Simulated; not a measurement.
# TiGe2, a composed functional: a self-consistent calculation at fixed positions

Program: an electronic-structure code (development build), plane waves with its own PAW datasets. The cell is a known structure type with other elements put in, at an estimated volume. It was generated, and needn't be a real material.

## Input

Lengths are in Å, energies in eV and positions fractional. Keys for the starting density, mixing and convergence are left out.

```yaml
crystal:
  lattice:
    - [3.24841827, 0.0, 0.0]
    - [-1.62420914, 2.81321256, 0.0]
    - [0.0, 0.0, 5.62835266]
  atoms:
    - { symbol: Ti, position: [0.0, 0.0, 0.0], spin: 1.0 }
    - { symbol: Ge, position: [0.3333, 0.6667, 0.25] }
    - { symbol: Ge, position: [0.6667, 0.3333, 0.75] }
kpoints:
  mp_grid: { grid: [4, 4, 2], shift: [0, 0, 0] }
magnetization:
  spin_polarized: true
scf:
  occupations: { method: fermi_dirac }
hamiltonian:
  pseudopotentials: { kind: paw }
  xc:
    exchange: hjs_pbesol
    correlation: pbesol
    exx: { coeff: 0.339, omega: 0.154 }
basis:
  ecutwfc: 420
```

## Result

The hybrid ran on the mesh above. Its free energy and density were then corrected to a 6×6×3 mesh, by adding the change that a PBEsol run showed between the two meshes.

- Free energy: -11022.4022 eV per cell, -3674.1341 eV per atom (its zero depends on the PAW datasets)
- Valence electrons: 40
- k-points at the start of the run: 14
- Spin: collinear
- Total spin moment of the cell: about 0.5 μB

Electrons near each atom are the smooth valence density's integral over a sphere (radii in Å: Ti 1.40, Ge 1.40). The spheres may overlap, only waves up to 11 Å⁻¹ are summed, and the values aren't ionic charges. The spin moments are the program's own, from other spheres that don't overlap.

| Atom | Electrons | Spin moment, μB |
|---|---|---|
| Ti 1 | 11.64 | 0.26 |
| Ge 2 | 13.10 | 0.04 |
| Ge 3 | 13.10 | 0.04 |

Long-wave Fourier components of the smooth valence density, as its integral over the cell times exp(-iG·r), in electrons:

| h k l | d, Å | Re | Im |
|---|---|---|---|
| 0 0 1 | 5.628 | 10.3 | 0.00 |
| 0 0 2 | 2.814 | -11.7 | 0.00 |
| 1 -1 0 | 2.813 | -2.25 | 0.00 |
| 1 0 0 | 2.813 | -2.26 | 0.00 |
| 0 1 0 | 2.813 | -2.26 | 0.00 |
| 1 -1 1 | 2.516 | 21.1 | 0.00 |
| 1 -1 -1 | 2.516 | -8.78 | 0.00 |
| 1 0 1 | 2.516 | -8.78 | 0.00 |
| 1 0 -1 | 2.516 | 21.1 | 0.00 |
| 0 1 1 | 2.516 | 21.1 | 0.00 |
| 0 1 -1 | 2.516 | -8.78 | 0.00 |
| 1 -1 2 | 1.990 | 12.2 | 0.00 |
| 1 -1 -2 | 1.990 | 11.9 | 0.00 |
| 1 0 2 | 1.990 | 11.9 | 0.00 |

This state isn't known to be the ground state.
